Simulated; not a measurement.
# C2H4, PBE: a self-consistent calculation at fixed positions

Program: an electronic-structure code (development build), plane waves with its own PAW datasets. The system is an isolated atom, molecule or cluster in a periodic box.

## Input

Lengths are in Å, energies in eV and positions fractional. Keys for the starting density, mixing and convergence are left out.

```yaml
crystal:
  lattice:
    - [12.413352, 0.0, 0.0]
    - [0.0, 13.283112, 0.0]
    - [0.0, 0.0, 12.730007]
  atoms:
    - { symbol: C, position: [0.476291158, 0.551852179, 0.494679954] }
    - { symbol: C, position: [0.527330174, 0.459504863, 0.499394753] }
    - { symbol: H, position: [0.474111516, 0.595221399, 0.559374405] }
    - { symbol: H, position: [0.433140035, 0.569923272, 0.422365806] }
    - { symbol: H, position: [0.532340319, 0.404778601, 0.43860679] }
    - { symbol: H, position: [0.566859965, 0.436231358, 0.577634194] }
kpoints:
  mp_grid: { grid: [1, 1, 1], shift: [0.0, 0.0, 0.0] }
magnetization:
  spin_polarized: false
scf:
  occupations: { method: fixed }
  lower_state_search: "off"
hamiltonian:
  pseudopotentials: { kind: paw }
  xc: pbe
basis:
  ecutwfc: 420
```

## Result

- Free energy: -565.0456 eV per cell, -94.1743 eV per atom (its zero depends on the PAW datasets)
- Valence electrons: 12
- k-points at the start of the run: 1
- Spin: not polarised

Electrons near each atom are the smooth valence density's integral over a sphere (radii in Å: C 1.06, H 0.66). The spheres may overlap, only waves up to 11 Å⁻¹ are summed, and the values aren't ionic charges.

| Atom | Electrons |
|---|---|
| C 1 | 4.55 |
| C 2 | 4.42 |
| H 3 | 0.98 |
| H 4 | 0.87 |
| H 5 | 0.90 |
| H 6 | 0.80 |

Long-wave Fourier components of the smooth valence density, as its integral over the cell times exp(-iG·r), in electrons:

| h k l | d, Å | Re | Im |
|---|---|---|---|
| 0 1 0 | 13.283 | -10.9 | 0.30 |
| 0 0 1 | 12.730 | -11.3 | -0.16 |
| 1 0 0 | 12.413 | -11.3 | 0.13 |
| 0 1 1 | 9.191 | 10.3 | -0.16 |
| 0 1 -1 | 9.191 | 10.2 | -0.43 |
| 1 1 0 | 9.069 | 11.0 | -0.43 |
| 1 -1 0 | 9.069 | 9.44 | 0.16 |
| 1 0 1 | 8.887 | 10.5 | 0.02 |
| 1 0 -1 | 8.887 | 10.9 | -0.27 |
| 1 1 1 | 7.386 | -10.2 | 0.27 |
| 1 1 -1 | 7.386 | -10.6 | 0.56 |
| 1 -1 1 | 7.386 | -8.74 | -0.27 |
| 1 -1 -1 | 7.386 | -9.16 | -0.05 |
| 0 2 0 | 6.642 | 7.91 | -0.48 |

This state isn't known to be the ground state.
